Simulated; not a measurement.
# Cs2Ho2Zn2S6, PBE: a self-consistent calculation at fixed positions

Program: an electronic-structure code (development build), plane waves with its own PAW datasets. The cell is a known structure type with other elements put in, then strained and with its atoms displaced. It was generated, and needn't be a real material.

## Input

Lengths are in Å, energies in eV and positions fractional. Keys for the starting density, mixing and convergence are left out.

```yaml
crystal:
  lattice:
    - [4.115617, 0.038588, 0.000854]
    - [1.984086, -7.596866, 0.033048]
    - [-0.00226, 0.045191, -10.675903]
  atoms:
    - { symbol: Cs, position: [0.735863, 0.510237, 0.740637] }
    - { symbol: Cs, position: [0.286035, 0.474162, 0.269357] }
    - { symbol: Ho, position: [0.955968, 0.042271, 0.014869] }
    - { symbol: Ho, position: [0.048507, 0.999838, 0.488616] }
    - { symbol: Zn, position: [0.492911, 0.108338, 0.7631] }
    - { symbol: Zn, position: [0.588708, 0.88207, 0.265823] }
    - { symbol: S, position: [0.373235, 0.265525, 0.951212] }
    - { symbol: S, position: [0.582603, 0.779785, 0.453314] }
    - { symbol: S, position: [0.54477, 0.768931, 0.048848] }
    - { symbol: S, position: [0.446644, 0.220195, 0.54563] }
    - { symbol: S, position: [0.027837, 0.866275, 0.744714] }
    - { symbol: S, position: [0.985781, 0.09449, 0.236317] }
kpoints:
  mp_grid: { grid: [5, 3, 2], shift: [0.5, 0.0, 0.0] }
magnetization:
  spin_polarized: false
scf:
  occupations: { method: fermi_dirac }
  lower_state_search: "off"
hamiltonian:
  pseudopotentials: { kind: paw }
  xc: pbe
basis:
  ecutwfc: 420
```

## Result

- Free energy: -46040.7252 eV per cell, -3836.7271 eV per atom (its zero depends on the PAW datasets)
- Energy extrapolated to zero smearing: -46040.0105 eV per cell
- Valence electrons: 120
- k-points at the start of the run: 16
- Spin: not polarised

Electrons near each atom are the smooth valence density's integral over a sphere (radii in Å: Cs 1.40, Ho 1.40, Zn 1.40, S 1.32). The spheres may overlap, only waves up to 11 Å⁻¹ are summed, and the values aren't ionic charges.

| Atom | Electrons |
|---|---|
| Cs 1 | 6.70 |
| Cs 2 | 6.70 |
| Ho 3 | 18.96 |
| Ho 4 | 18.98 |
| Zn 5 | 11.13 |
| Zn 6 | 11.33 |
| S 7 | 5.33 |
| S 8 | 5.48 |
| S 9 | 5.19 |
| S 10 | 5.32 |
| S 11 | 5.20 |
| S 12 | 5.43 |

Long-wave Fourier components of the smooth valence density, as its integral over the cell times exp(-iG·r), in electrons:

| h k l | d, Å | Re | Im |
|---|---|---|---|
| 0 0 1 | 10.676 | -1.41 | -3.20 |
| 0 1 0 | 7.615 | 50.2 | -4.17 |
| 0 1 -1 | 6.224 | -12.4 | -2.50 |
| 0 1 1 | 6.175 | 10.3 | -10.1 |
| 0 0 2 | 5.338 | 8.85 | 2.64 |
| 0 1 -2 | 4.388 | 23.3 | -5.19 |
| 0 1 2 | 4.354 | 21.7 | -4.89 |
| 1 0 0 | 3.992 | 5.49 | 2.91 |
| 1 1 0 | 3.954 | 12.3 | -0.31 |
| 0 2 0 | 3.808 | 27.1 | -5.00 |
| 1 0 1 | 3.741 | 0.82 | 3.45 |
| 1 0 -1 | 3.737 | 1.26 | 9.54 |
| 1 1 -1 | 3.711 | 8.03 | 5.45 |
| 1 1 1 | 3.704 | -4.99 | 2.52 |

This state isn't known to be the ground state.
